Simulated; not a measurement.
# HF2Na, r2SCAN: a self-consistent calculation at fixed positions

Program: an electronic-structure code (development build), plane waves with its own PAW datasets. The cell is strained, with displaced atoms. It was generated, and needn't be a real material.

## Input

Lengths are in Å, energies in eV and positions fractional. Keys for the starting density, mixing and convergence are left out.

```yaml
crystal:
  lattice:
    - [1.806793, 3.011535, -0.018849]
    - [-1.630409, 2.909699, 0.021228]
    - [-0.111669, -1.971929, 4.548045]
  atoms:
    - { symbol: H, position: [0.503933, 0.490272, 0.4989] }
    - { symbol: F, position: [0.413991, 0.419238, 0.252117] }
    - { symbol: F, position: [0.579071, 0.599466, 0.752586] }
    - { symbol: Na, position: [0.999281, 0.005783, 0.003637] }
kpoints:
  mp_grid: { grid: [6, 6, 4], shift: [0.0, 0.0, 0.0] }
magnetization:
  spin_polarized: false
scf:
  occupations: { method: cold, width: 0.0669 }
  lower_state_search: "off"
hamiltonian:
  pseudopotentials: { kind: paw }
  xc: r2scan
basis:
  ecutwfc: 500
```

## Result

- Free energy: -3127.7983 eV per cell, -781.9496 eV per atom (its zero depends on the PAW datasets)
- Energy extrapolated to zero smearing: -3127.7983 eV per cell
- Valence electrons: 24
- k-points at the start of the run: 76
- Spin: not polarised

Electrons near each atom are the smooth valence density's integral over a sphere (radii in Å: H 0.66, F 0.96, Na 1.40). The spheres may overlap, only waves up to 11 Å⁻¹ are summed, and the values aren't ionic charges.

| Atom | Electrons |
|---|---|
| H 1 | 0.91 |
| F 2 | 6.82 |
| F 3 | 6.81 |
| Na 4 | 8.45 |

Long-wave Fourier components of the smooth valence density, as its integral over the cell times exp(-iG·r), in electrons:

| h k l | d, Å | Re | Im |
|---|---|---|---|
| 0 0 1 | 4.548 | 7.01 | -0.17 |
| 1 0 0 | 2.962 | -3.36 | -0.17 |
| 1 1 -1 | 2.889 | -3.44 | 0.14 |
| 0 1 0 | 2.844 | -2.96 | 0.27 |
| 1 0 -1 | 2.804 | 12.2 | 0.36 |
| 1 1 0 | 2.715 | 11.7 | -0.38 |
| 0 1 -1 | 2.645 | 12.2 | -0.31 |
| 0 0 2 | 2.274 | -3.03 | 0.01 |
| 1 0 1 | 2.251 | 1.64 | -0.14 |
| 1 1 -2 | 2.232 | 1.89 | 0.11 |
| 0 1 1 | 2.230 | 1.29 | 0.03 |
| 1 0 -2 | 2.053 | 12.4 | 0.66 |
| 1 1 1 | 2.007 | 12.2 | -0.68 |
| 0 1 -2 | 1.966 | 11.7 | -0.15 |

This state isn't known to be the ground state.
